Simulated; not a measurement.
# V2Co2O6, PBE +U: a self-consistent calculation at fixed positions

Program: an electronic-structure code (development build), plane waves with its own PAW datasets. The cell is a known structure type with other elements put in, at an estimated volume. It was generated, and needn't be a real material.

## Input

Lengths are in Å, energies in eV and positions fractional. Keys for the starting density, mixing and convergence are left out.

```yaml
crystal:
  lattice:
    - [3.05374018, 0.0, 0.0]
    - [-1.52686959, 2.6446195, 0.0]
    - [0.0, 0.0, 11.17501632]
  atoms:
    - { symbol: V, position: [0.0, 0.0, 0.0], spin: 2.0 }
    - { symbol: V, position: [0.0, 0.0, 0.5], spin: 2.0 }
    - { symbol: Co, position: [0.66667, 0.33333, 0.25], spin: 3.0 }
    - { symbol: Co, position: [0.33333, 0.66667, 0.75], spin: 3.0 }
    - { symbol: O, position: [0.66667, 0.33333, 0.085] }
    - { symbol: O, position: [0.33333, 0.66667, 0.585] }
    - { symbol: O, position: [0.66667, 0.33333, 0.415] }
    - { symbol: O, position: [0.33333, 0.66667, 0.915] }
    - { symbol: O, position: [0.0, 0.0, 0.25] }
    - { symbol: O, position: [0.0, 0.0, 0.75] }
kpoints:
  mp_grid: { grid: [7, 7, 2], shift: [0.0, 0.0, 0.5] }
magnetization:
  spin_polarized: true
scf:
  occupations: { method: fermi_dirac }
hamiltonian:
  pseudopotentials: { kind: paw }
  xc: pbe
  hubbard:
    projectors: all-electron-ortho-atomic
    sites:
      - { species: Co, l: d, u_eff: 4.33 }
      - { species: V, l: d, u_eff: 4.44 }
basis:
  ecutwfc: 420
```

## Result

- Free energy: -19470.2781 eV per cell, -1947.0278 eV per atom (its zero depends on the PAW datasets)
- Energy extrapolated to zero smearing: -19470.2600 eV per cell
- Valence electrons: 96
- k-points at the start of the run: 49 (the crystal's symmetry wasn't imposed)
- Spin: collinear
- Total spin moment of the cell: about 7.6 μB

Electrons near each atom are the smooth valence density's integral over a sphere (radii in Å: V 1.40, Co 1.39, O 0.95). The spheres may overlap, only waves up to 11 Å⁻¹ are summed, and the values aren't ionic charges. The spin moments are the program's own, from other spheres that don't overlap.

| Atom | Electrons | Spin moment, μB |
|---|---|---|
| V 1 | 12.81 | 1.55 |
| V 2 | 12.81 | 1.55 |
| Co 3 | 18.69 | 1.56 |
| Co 4 | 18.69 | 1.56 |
| O 5 | 5.85 | -0.04 |
| O 6 | 5.85 | -0.04 |
| O 7 | 5.85 | -0.05 |
| O 8 | 5.85 | -0.05 |
| O 9 | 5.92 | 0.06 |
| O 10 | 5.92 | 0.06 |

Long-wave Fourier components of the smooth valence density, as its integral over the cell times exp(-iG·r), in electrons:

| h k l | d, Å | Re | Im |
|---|---|---|---|
| 0 0 2 | 5.588 | -8.69 | 0.02 |
| 0 0 4 | 2.794 | 38.9 | -0.04 |
| 0 1 0 | 2.645 | 3.32 | 0.00 |
| 1 0 0 | 2.645 | 3.32 | 0.00 |
| 1 -1 0 | 2.645 | 3.32 | 0.00 |
| 0 1 1 | 2.574 | -27.0 | 0.00 |
| 0 1 -1 | 2.574 | 27.0 | 0.00 |
| 1 0 1 | 2.574 | 27.0 | 0.00 |
| 1 0 -1 | 2.574 | -27.0 | 0.00 |
| 1 -1 1 | 2.574 | -27.0 | 0.00 |
| 1 -1 -1 | 2.574 | 27.0 | 0.00 |
| 0 1 2 | 2.390 | 13.4 | -0.03 |
| 0 1 -2 | 2.390 | 13.4 | 0.03 |
| 1 0 2 | 2.390 | 13.4 | -0.03 |

This state isn't known to be the ground state.
